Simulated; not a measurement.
# LaSe, a composed functional: a self-consistent calculation at fixed positions

Program: an electronic-structure code (development build), plane waves with its own PAW datasets. The cell is a known structure type with other elements put in, then strained and with its atoms displaced. It was generated, and needn't be a real material.

## Input

Lengths are in Å, energies in eV and positions fractional. Keys for the starting density, mixing and convergence are left out.

```yaml
crystal:
  lattice:
    - [0.025239, 3.006316, 3.001456]
    - [2.956864, 0.004903, 3.021792]
    - [2.939687, 3.009476, 0.022079]
  atoms:
    - { symbol: La, position: [0.989111, 0.992075, 0.958876] }
    - { symbol: Se, position: [0.527336, 0.50255, 0.471149] }
kpoints:
  mp_grid: { grid: [5, 5, 5], shift: [0.0, 0.0, 0.0] }
magnetization:
  spin_polarized: false
scf:
  occupations: { method: fermi_dirac, width: 0.0134 }
  lower_state_search: "off"
hamiltonian:
  pseudopotentials: { kind: paw }
  xc: { exchange: b88, correlation: lyp }
basis:
  ecutwfc: 420
```

## Result

- Free energy: -11752.7499 eV per cell, -5876.3749 eV per atom (its zero depends on the PAW datasets)
- Energy extrapolated to zero smearing: -11752.7484 eV per cell
- Valence electrons: 27
- k-points at the start of the run: 63
- Spin: not polarised

Electrons near each atom are the smooth valence density's integral over a sphere (radii in Å: La 1.40, Se 1.40). The spheres may overlap, only waves up to 11 Å⁻¹ are summed, and the values aren't ionic charges.

| Atom | Electrons |
|---|---|
| La 1 | 8.32 |
| Se 2 | 15.33 |

Long-wave Fourier components of the smooth valence density, as its integral over the cell times exp(-iG·r), in electrons:

| h k l | d, Å | Re | Im |
|---|---|---|---|
| 1 1 1 | 3.461 | -7.28 | 1.93 |
| 0 1 0 | 3.454 | -6.93 | 0.44 |
| 0 0 1 | 3.427 | -6.90 | -0.87 |
| 1 0 0 | 3.422 | -6.77 | 2.37 |
| 1 0 1 | 3.005 | 14.8 | 1.40 |
| 1 1 0 | 3.000 | 14.8 | -1.57 |
| 0 1 1 | 2.935 | 14.3 | 2.95 |
| 2 1 1 | 2.124 | 9.75 | -0.72 |
| 0 1 -1 | 2.123 | 9.84 | -1.99 |
| 1 2 1 | 2.113 | 9.80 | 0.52 |
| 1 1 2 | 2.103 | 9.44 | 2.42 |
| 1 -1 0 | 2.097 | 9.75 | -1.24 |
| 1 0 -1 | 2.083 | 9.22 | -3.12 |
| 2 2 1 | 1.814 | -6.03 | 1.80 |

This state isn't known to be the ground state.
